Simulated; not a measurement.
# F, PBE: a self-consistent calculation at fixed positions

Program: an electronic-structure code (development build), plane waves with its own PAW datasets. The system is an isolated atom, molecule or cluster in a periodic box.

## Input

Lengths are in Å, energies in eV and positions fractional. Keys for the starting density, mixing and convergence are left out.

```yaml
crystal:
  lattice:
    - [5.573999, 0.0, 0.0]
    - [0.0, 5.396638, 0.0]
    - [0.0, 0.0, 5.729134]
  atoms:
    - { symbol: F, position: [0.122744, 0.036514, 0.259825] }
kpoints:
  mp_grid: { grid: [1, 1, 1], shift: [0.0, 0.0, 0.0] }
magnetization:
  spin_polarized: false
scf:
  occupations: { method: fermi_dirac }
  lower_state_search: "off"
hamiltonian:
  pseudopotentials: { kind: paw }
  xc: pbe
basis:
  ecutwfc: 420
```

## Result

- Free energy: -804.0164 eV per cell, -804.0164 eV per atom (its zero depends on the PAW datasets)
- Energy extrapolated to zero smearing: -803.8812 eV per cell
- Valence electrons: 7
- k-points at the start of the run: 1
- Spin: not polarised

Electrons near each atom are the smooth valence density's integral over a sphere (radii in Å: F 0.96). The spheres may overlap, only waves up to 11 Å⁻¹ are summed, and the values aren't ionic charges.

| Atom | Electrons |
|---|---|
| F 1 | 6.24 |

Long-wave Fourier components of the smooth valence density, as its integral over the cell times exp(-iG·r), in electrons:

| h k l | d, Å | Re | Im |
|---|---|---|---|
| 0 0 1 | 5.729 | -0.40 | -6.43 |
| 1 0 0 | 5.574 | 4.60 | -4.47 |
| 0 1 0 | 5.397 | 6.21 | -1.45 |
| 1 0 1 | 3.995 | -4.38 | -3.98 |
| 1 0 -1 | 3.995 | 3.86 | 4.49 |
| 0 1 1 | 3.928 | -1.69 | -5.64 |
| 0 1 -1 | 3.928 | 0.98 | 5.81 |
| 1 1 0 | 3.877 | 3.16 | -4.93 |
| 1 -1 0 | 3.877 | 5.02 | -3.02 |
| 1 1 1 | 3.211 | -4.75 | -2.64 |
| 1 1 -1 | 3.211 | 4.38 | 3.21 |
| 1 -1 1 | 3.211 | -3.08 | -4.47 |
| 1 -1 -1 | 3.211 | 2.51 | 4.82 |
| 0 0 2 | 2.865 | -5.07 | 0.63 |

This state isn't known to be the ground state.
